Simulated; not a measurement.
# Au4B4Ce2, LDA: a self-consistent calculation at fixed positions

Program: an electronic-structure code (development build), plane waves with its own PAW datasets. The cell is a known structure type with other elements put in, at an estimated volume. It was generated, and needn't be a real material.

## Input

Lengths are in Å, energies in eV and positions fractional. Keys for the starting density, mixing and convergence are left out.

```yaml
crystal:
  lattice:
    - [4.00028012, 4.00028012, 0.0]
    - [-4.00028012, 4.00028012, 0.0]
    - [2.00013956, 2.00013956, -4.74936178]
  atoms:
    - { symbol: Au, position: [0.0, 0.75, 0.5] }
    - { symbol: Au, position: [0.5, 0.25, 0.5] }
    - { symbol: Au, position: [0.0, 0.25, 0.5] }
    - { symbol: Au, position: [0.5, 0.75, 0.5] }
    - { symbol: B, position: [0.3877, 0.0, 0.2246] }
    - { symbol: B, position: [0.8877, 0.5, 0.2246] }
    - { symbol: B, position: [0.1123, 0.5, 0.7754] }
    - { symbol: B, position: [0.6123, 0.0, 0.7754] }
    - { symbol: Ce, position: [0.0, 0.0, 0.0], spin: 1.0 }
    - { symbol: Ce, position: [0.5, 0.5, 0.0], spin: 1.0 }
kpoints:
  mp_grid: { grid: [4, 3, 4], shift: [0.0, 0.0, 0.5] }
magnetization:
  spin_polarized: true
scf:
  occupations: { method: fermi_dirac }
  lower_state_search: "off"
hamiltonian:
  pseudopotentials: { kind: paw }
  xc: lda
basis:
  ecutwfc: 420
```

## Result

- Free energy: -64853.9683 eV per cell, -6485.3968 eV per atom (its zero depends on the PAW datasets)
- Energy extrapolated to zero smearing: -64853.7779 eV per cell
- Valence electrons: 112
- k-points at the start of the run: 24 (the crystal's symmetry wasn't imposed)
- Spin: collinear, with every site's spin moment under 0.01 μB

Electrons near each atom are the smooth valence density's integral over a sphere (radii in Å: Au 1.40, B 1.15, Ce 1.40). The spheres may overlap, only waves up to 11 Å⁻¹ are summed, and the values aren't ionic charges.

| Atom | Electrons |
|---|---|
| Au 1 | 18.13 |
| Au 2 | 18.13 |
| Au 3 | 18.13 |
| Au 4 | 18.13 |
| B 5 | 2.57 |
| B 6 | 2.57 |
| B 7 | 2.57 |
| B 8 | 2.57 |
| Ce 9 | 9.37 |
| Ce 10 | 9.37 |

Long-wave Fourier components of the smooth valence density, as its integral over the cell times exp(-iG·r), in electrons:

| h k l | d, Å | Re | Im |
|---|---|---|---|
| 0 0 1 | 4.749 | -44.4 | 0.00 |
| 1 1 0 | 3.687 | 6.92 | 0.00 |
| 1 -1 0 | 3.687 | 6.92 | 0.00 |
| 1 1 1 | 3.687 | 6.92 | 0.00 |
| 1 -1 1 | 3.687 | 6.92 | 0.00 |
| 0 2 0 | 2.829 | -31.4 | 0.00 |
| 2 0 1 | 2.829 | -31.4 | 0.00 |
| 1 1 -1 | 2.483 | 7.84 | 0.00 |
| 1 -1 -1 | 2.483 | 7.84 | 0.00 |
| 1 1 2 | 2.483 | 7.84 | 0.00 |
| 1 -1 2 | 2.483 | 7.84 | 0.00 |
| 2 0 0 | 2.430 | 43.7 | 0.00 |
| 0 2 1 | 2.430 | 43.7 | 0.00 |
| 0 2 -1 | 2.430 | 43.7 | 0.00 |

This state isn't known to be the ground state. An open f shell has many self-consistent states, and a run often ends in a higher one.
